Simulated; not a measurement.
# YSi2Rh2, r2SCAN with spin-orbit coupling: a self-consistent calculation at fixed positions

Program: an electronic-structure code (development build), plane waves with its own PAW datasets. The cell is a known structure type with other elements put in, at an estimated volume. It was generated, and needn't be a real material.

## Input

Lengths are in Å, energies in eV and positions fractional. Keys for the starting density, mixing and convergence are left out.

```yaml
crystal:
  lattice:
    - [0.0, 4.112645, 0.0]
    - [4.112645, 0.0, 0.0]
    - [2.056322, 2.056322, -5.115497]
  atoms:
    - { symbol: "Y", position: [0.0, 0.0, 0.0] }
    - { symbol: Si, position: [0.378, 0.378, 0.244] }
    - { symbol: Si, position: [0.622, 0.622, 0.756] }
    - { symbol: Rh, position: [0.75, 0.25, 0.5] }
    - { symbol: Rh, position: [0.25, 0.75, 0.5] }
kpoints:
  mp_grid: { grid: [5, 5, 4], shift: [0.0, 0.0, 0.0] }
magnetization:
  noncollinear: true
  spin_orbit: true
scf:
  occupations: { method: fermi_dirac }
hamiltonian:
  pseudopotentials: { kind: paw_fr }
  xc: r2scan
basis:
  ecutwfc: 500
```

## Result

- Free energy: -17955.4291 eV per cell, -3591.0858 eV per atom (its zero depends on the PAW datasets)
- Energy extrapolated to zero smearing: -17955.3883 eV per cell
- Valence electrons: 53
- k-points at the start of the run: 33
- Spin: spinor wavefunctions, with every site's spin moment under 0.01 μB

Electrons near each atom are the smooth valence density's integral over a sphere (radii in Å: Y 1.40, Si 1.40, Rh 1.40). The spheres may overlap, only waves up to 11 Å⁻¹ are summed, and the values aren't ionic charges.

| Atom | Electrons |
|---|---|
| Y 1 | 8.76 |
| Si 2 | 3.72 |
| Si 3 | 3.72 |
| Rh 4 | 16.48 |
| Rh 5 | 16.48 |

Long-wave Fourier components of the smooth valence density, as its integral over the cell times exp(-iG·r), in electrons:

| h k l | d, Å | Re | Im |
|---|---|---|---|
| 0 0 1 | 5.115 | -20.5 | 0.00 |
| 0 1 0 | 3.816 | 3.98 | 0.00 |
| 0 1 1 | 3.816 | 3.98 | 0.00 |
| 1 0 0 | 3.816 | 3.98 | 0.00 |
| 1 0 1 | 3.816 | 3.98 | 0.00 |
| 1 1 1 | 2.908 | -14.0 | 0.00 |
| 1 -1 0 | 2.908 | -14.0 | 0.00 |
| 0 1 2 | 2.625 | 5.28 | 0.00 |
| 1 0 2 | 2.625 | 5.28 | 0.00 |
| 0 1 -1 | 2.625 | 5.28 | 0.00 |
| 1 0 -1 | 2.625 | 5.28 | 0.00 |
| 0 0 2 | 2.558 | 21.3 | 0.00 |
| 1 1 0 | 2.528 | 22.3 | 0.00 |
| 1 1 2 | 2.528 | 22.3 | 0.00 |

This state isn't known to be the ground state.
